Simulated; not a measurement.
# CaMg2Bi2, PBE: a self-consistent calculation at fixed positions

Program: an electronic-structure code (development build), plane waves with its own PAW datasets. The cell matches entry 4326718 of the Crystallography Open Database, at 1.010 times its volume per atom.

## Input

Lengths are in Å, energies in eV and positions fractional. Keys for the starting density, mixing and convergence are left out.

```yaml
crystal:
  lattice:
    - [4.739295, 0.0, 0.0]
    - [-2.369647, 4.104352, 0.0]
    - [0.0, 0.0, 7.676622]
  atoms:
    - { symbol: Ca, position: [0.0, 0.0, 0.0] }
    - { symbol: Mg, position: [0.3333, 0.6667, 0.6301] }
    - { symbol: Mg, position: [0.6667, 0.3333, 0.3699] }
    - { symbol: Bi, position: [0.3333, 0.6667, 0.2413] }
    - { symbol: Bi, position: [0.6667, 0.3333, 0.7587] }
kpoints:
  mp_grid: { grid: [5, 5, 3], shift: [0.0, 0.0, 0.0] }
magnetization:
  spin_polarized: false
scf:
  occupations: { method: fermi_dirac }
  lower_state_search: "off"
hamiltonian:
  pseudopotentials: { kind: paw }
  xc: pbe
basis:
  ecutwfc: 420
```

## Result

- Free energy: -30460.2932 eV per cell, -6092.0586 eV per atom (its zero depends on the PAW datasets)
- Energy extrapolated to zero smearing: -30460.2917 eV per cell
- Valence electrons: 60
- k-points at the start of the run: 24
- Spin: not polarised

Electrons near each atom are the smooth valence density's integral over a sphere (radii in Å: Ca 1.40, Mg 1.40, Bi 1.40). The spheres may overlap, only waves up to 11 Å⁻¹ are summed, and the values aren't ionic charges.

| Atom | Electrons |
|---|---|
| Ca 1 | 8.37 |
| Mg 2 | 8.87 |
| Mg 3 | 8.87 |
| Bi 4 | 13.06 |
| Bi 5 | 13.06 |

Long-wave Fourier components of the smooth valence density, as its integral over the cell times exp(-iG·r), in electrons:

| h k l | d, Å | Re | Im |
|---|---|---|---|
| 0 0 1 | 7.677 | -2.36 | 0.00 |
| 0 1 0 | 4.104 | -11.5 | 0.00 |
| 1 0 0 | 4.104 | -11.5 | 0.00 |
| 1 -1 0 | 4.104 | -11.6 | 0.00 |
| 0 0 2 | 3.838 | -14.2 | 0.00 |
| 0 1 1 | 3.619 | 17.9 | 0.00 |
| 0 1 -1 | 3.619 | 4.23 | 0.00 |
| 1 0 1 | 3.619 | 4.23 | 0.00 |
| 1 0 -1 | 3.619 | 17.9 | 0.00 |
| 1 -1 1 | 3.619 | 17.9 | 0.00 |
| 1 -1 -1 | 3.619 | 4.23 | 0.00 |
| 0 1 2 | 2.803 | 26.2 | 0.00 |
| 0 1 -2 | 2.803 | -0.24 | 0.00 |
| 1 0 2 | 2.803 | -0.24 | 0.00 |

This state isn't known to be the ground state.
